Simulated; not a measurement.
# Zn9Pr3, a composed functional: a self-consistent calculation at fixed positions

Program: an electronic-structure code (development build), plane waves with its own PAW datasets. The cell is a known structure type with other elements put in, at an estimated volume. It was generated, and needn't be a real material.

## Input

Lengths are in Å, energies in eV and positions fractional. Keys for the starting density, mixing and convergence are left out.

```yaml
crystal:
  lattice:
    - [5.523133, 0.0, 0.0]
    - [-2.761567, 4.783174, 0.0]
    - [-2.761567, 1.594391, 8.798103]
  atoms:
    - { symbol: Zn, position: [0.6659, 0.3341, 0.9977] }
    - { symbol: Zn, position: [0.3341, 0.6659, 0.0023] }
    - { symbol: Zn, position: [0.5837, 0.4163, 0.2442] }
    - { symbol: Zn, position: [0.5837, 0.9232, 0.2442] }
    - { symbol: Zn, position: [0.0768, 0.4163, 0.2442] }
    - { symbol: Zn, position: [0.4163, 0.5837, 0.7558] }
    - { symbol: Zn, position: [0.9232, 0.5837, 0.7558] }
    - { symbol: Zn, position: [0.4163, 0.0768, 0.7558] }
    - { symbol: Pr, position: [0.1414, 0.8586, 0.4242] }
    - { symbol: Pr, position: [0.8586, 0.1414, 0.5758] }
    - { symbol: Zn, position: [0.5, 0.5, 0.5] }
    - { symbol: Pr, position: [0.0, 0.0, 0.0] }
kpoints:
  mp_grid: { grid: [4, 4, 2], shift: [0.5, 0.5, 0.5] }
magnetization:
  spin_polarized: false
scf:
  occupations: { method: fermi_dirac }
  lower_state_search: "off"
hamiltonian:
  pseudopotentials: { kind: paw }
  xc:
    exchange: { pbe: { weight: 1.0, kappa: 0.798, mu: 0.2273 } }
    correlation: { pbe: { weight: 1.0, beta: 0.0418 } }
basis:
  ecutwfc: 420
```

## Result

- Free energy: -50834.6587 eV per cell, -4236.2216 eV per atom (its zero depends on the PAW datasets)
- Energy extrapolated to zero smearing: -50833.9804 eV per cell
- Valence electrons: 147
- k-points at the start of the run: 10
- Spin: not polarised

Electrons near each atom are the smooth valence density's integral over a sphere (radii in Å: Zn 1.40, Pr 1.40). The spheres may overlap, only waves up to 11 Å⁻¹ are summed, and the values aren't ionic charges.

| Atom | Electrons |
|---|---|
| Zn 1 | 11.36 |
| Zn 2 | 11.36 |
| Zn 3 | 11.33 |
| Zn 4 | 11.33 |
| Zn 5 | 11.33 |
| Zn 6 | 11.33 |
| Zn 7 | 11.33 |
| Zn 8 | 11.33 |
| Pr 9 | 10.49 |
| Pr 10 | 10.49 |
| Zn 11 | 11.31 |
| Pr 12 | 10.40 |

Long-wave Fourier components of the smooth valence density, as the integral over the cell of the density times exp(-iG·r), in electrons:

| h k l | d, Å | Re | Im |
|---|---|---|---|
| 0 0 1 | 8.798 | 4.86 | 0.00 |
| 1 0 0 | 4.707 | -17.7 | 0.00 |
| 0 1 0 | 4.707 | -17.7 | 0.00 |
| 1 -1 -1 | 4.707 | -17.7 | 0.00 |
| 1 0 -1 | 4.497 | -6.24 | 0.00 |
| 1 -1 0 | 4.497 | -6.24 | 0.00 |
| 0 1 1 | 4.497 | -6.24 | 0.00 |
| 0 0 2 | 4.399 | -11.7 | 0.00 |
| 0 1 -1 | 3.873 | 3.14 | 0.00 |
| 1 0 1 | 3.873 | 3.14 | 0.00 |
| 1 -1 -2 | 3.873 | 3.15 | 0.00 |
| 0 1 2 | 3.545 | -0.07 | 0.00 |
| 1 0 -2 | 3.545 | -0.07 | 0.00 |
| 1 -1 1 | 3.545 | -0.08 | 0.00 |

This state isn't known to be the ground state. Spin polarisation was switched off, and a magnetic state may lie much lower.
